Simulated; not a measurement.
# Er2Cl6, r2SCAN: a self-consistent calculation at fixed positions

Program: an electronic-structure code (development build), plane waves with its own PAW datasets. The cell is strained, with displaced atoms. It was generated, and needn't be a real material.

## Input

Lengths are in Å, energies in eV and positions fractional. Keys for the starting density, mixing and convergence are left out.

```yaml
crystal:
  lattice:
    - [3.453472, 5.916095, 0.073469]
    - [3.44398, -5.910596, -0.058235]
    - [2.26674, -0.064394, -5.889209]
  atoms:
    - { symbol: Er, position: [0.169435, 0.832149, 0.993963] }
    - { symbol: Er, position: [0.848495, 0.172446, 0.988206] }
    - { symbol: Cl, position: [0.218616, 0.214446, 0.748824] }
    - { symbol: Cl, position: [0.779823, 0.780884, 0.24849] }
    - { symbol: Cl, position: [0.421763, 0.064347, 0.25428] }
    - { symbol: Cl, position: [0.938435, 0.584409, 0.755814] }
    - { symbol: Cl, position: [0.573001, 0.925828, 0.768547] }
    - { symbol: Cl, position: [0.069845, 0.424098, 0.250647] }
kpoints:
  mp_grid: { grid: [3, 3, 3], shift: [0.0, 0.0, 0.0] }
magnetization:
  spin_polarized: false
scf:
  occupations: { method: fermi_dirac, width: 0.0808 }
  lower_state_search: standard
hamiltonian:
  pseudopotentials: { kind: paw }
  xc: r2scan
basis:
  ecutwfc: 500
```

## Result

- Free energy: -30712.9650 eV per cell, -3839.1206 eV per atom (its zero depends on the PAW datasets)
- Energy extrapolated to zero smearing: -30712.6592 eV per cell
- Valence electrons: 86
- k-points at the start of the run: 14
- Spin: not polarised

Electrons near each atom are the smooth valence density's integral over a sphere (radii in Å: Er 1.40, Cl 1.28). The spheres may overlap, only waves up to 11 Å⁻¹ are summed, and the values aren't ionic charges.

| Atom | Electrons |
|---|---|
| Er 1 | 19.85 |
| Er 2 | 19.83 |
| Cl 3 | 6.26 |
| Cl 4 | 6.23 |
| Cl 5 | 6.20 |
| Cl 6 | 6.26 |
| Cl 7 | 6.26 |
| Cl 8 | 6.23 |

Long-wave Fourier components of the smooth valence density, as its integral over the cell times exp(-iG·r), in electrons:

| h k l | d, Å | Re | Im |
|---|---|---|---|
| 1 -1 0 | 5.912 | -21.0 | 0.74 |
| 0 0 1 | 5.893 | 38.8 | 2.01 |
| 1 0 0 | 5.680 | 22.5 | -1.58 |
| 0 1 0 | 5.635 | 20.8 | 0.38 |
| 0 1 1 | 4.949 | 19.0 | 1.42 |
| 1 0 1 | 4.902 | 19.7 | 0.65 |
| 1 -1 -1 | 4.221 | -16.5 | 1.83 |
| 1 -1 1 | 4.128 | -17.1 | 0.30 |
| 1 0 -1 | 3.581 | 16.1 | -1.66 |
| 0 1 -1 | 3.541 | 14.3 | -0.71 |
| 1 1 1 | 3.380 | 32.4 | -0.28 |
| 2 -1 0 | 3.377 | -29.6 | 3.07 |
| 1 -2 0 | 3.348 | -29.4 | 0.95 |
| 1 1 0 | 3.221 | 7.53 | -2.23 |

This state isn't known to be the ground state.
